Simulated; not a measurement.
# Pd5O6Hg2, a composed functional: a self-consistent calculation at fixed positions

Program: an electronic-structure code (development build), plane waves with its own PAW datasets. The cell is a known structure type with other elements put in, then strained and with its atoms displaced. It was generated, and needn't be a real material.

## Input

Lengths are in Å, energies in eV and positions fractional. Keys for the starting density, mixing and convergence are left out.

```yaml
crystal:
  lattice:
    - [5.432593, 0.025745, -0.013834]
    - [-2.694, 4.730216, -0.03368]
    - [-0.014949, -0.050656, 6.087599]
  atoms:
    - { symbol: Pd, position: [0.496441, 0.013934, 0.003815] }
    - { symbol: Pd, position: [0.00733, 0.513793, 0.995856] }
    - { symbol: Pd, position: [0.510559, 0.497105, 0.0044] }
    - { symbol: O, position: [0.377609, 0.997443, 0.700904] }
    - { symbol: O, position: [0.999162, 0.386407, 0.689961] }
    - { symbol: O, position: [0.608874, 0.615616, 0.690274] }
    - { symbol: O, position: [0.011189, 0.640186, 0.313849] }
    - { symbol: O, position: [0.62143, 0.999271, 0.321674] }
    - { symbol: O, position: [0.370306, 0.372474, 0.316647] }
    - { symbol: Pd, position: [0.008034, 0.992739, 0.247252] }
    - { symbol: Pd, position: [0.992149, 0.016731, 0.759055] }
    - { symbol: Hg, position: [0.675158, 0.348077, 0.504433] }
    - { symbol: Hg, position: [0.336071, 0.677371, 0.488277] }
kpoints:
  mp_grid: { grid: [4, 4, 3], shift: [0.0, 0.0, 0.5] }
magnetization:
  spin_polarized: false
scf:
  occupations: { method: fermi_dirac }
  lower_state_search: "off"
hamiltonian:
  pseudopotentials: { kind: paw }
  xc: { exchange: { b88: 0.64, rpbe: 0.36 }, correlation: lyp }
basis:
  ecutwfc: 420
```

## Result

- Free energy: -65979.6590 eV per cell, -5075.3584 eV per atom (its zero depends on the PAW datasets)
- Energy extrapolated to zero smearing: -65979.4614 eV per cell
- Valence electrons: 166
- k-points at the start of the run: 26
- Spin: not polarised

Electrons near each atom are the smooth valence density's integral over a sphere (radii in Å: Pd 1.40, O 0.95, Hg 1.40). The spheres may overlap, only waves up to 11 Å⁻¹ are summed, and the values aren't ionic charges.

| Atom | Electrons |
|---|---|
| Pd 1 | 17.51 |
| Pd 2 | 17.48 |
| Pd 3 | 17.44 |
| O 4 | 5.71 |
| O 5 | 5.75 |
| O 6 | 5.73 |
| O 7 | 5.78 |
| O 8 | 5.74 |
| O 9 | 5.73 |
| Pd 10 | 17.36 |
| Pd 11 | 17.23 |
| Hg 12 | 19.26 |
| Hg 13 | 19.37 |

Long-wave Fourier components of the smooth valence density, as its integral over the cell times exp(-iG·r), in electrons:

| h k l | d, Å | Re | Im |
|---|---|---|---|
| 0 0 1 | 6.087 | 1.58 | -0.77 |
| 0 1 0 | 4.742 | -6.06 | 0.58 |
| 1 0 0 | 4.733 | -5.59 | -0.36 |
| 1 -1 0 | 4.695 | -6.32 | -3.40 |
| 0 1 -1 | 3.772 | 0.64 | -0.82 |
| 1 0 -1 | 3.760 | 6.04 | -1.33 |
| 1 -1 1 | 3.725 | 1.50 | -3.32 |
| 1 0 1 | 3.714 | 0.57 | 0.27 |
| 0 1 1 | 3.711 | 7.38 | -2.28 |
| 1 -1 -1 | 3.710 | 5.98 | -2.11 |
| 0 0 2 | 3.043 | 18.2 | 2.77 |
| 1 1 0 | 2.744 | 22.9 | -1.04 |
| 1 -2 0 | 2.721 | 21.5 | 4.63 |
| 2 -1 0 | 2.716 | 21.4 | 3.19 |

This state isn't known to be the ground state.
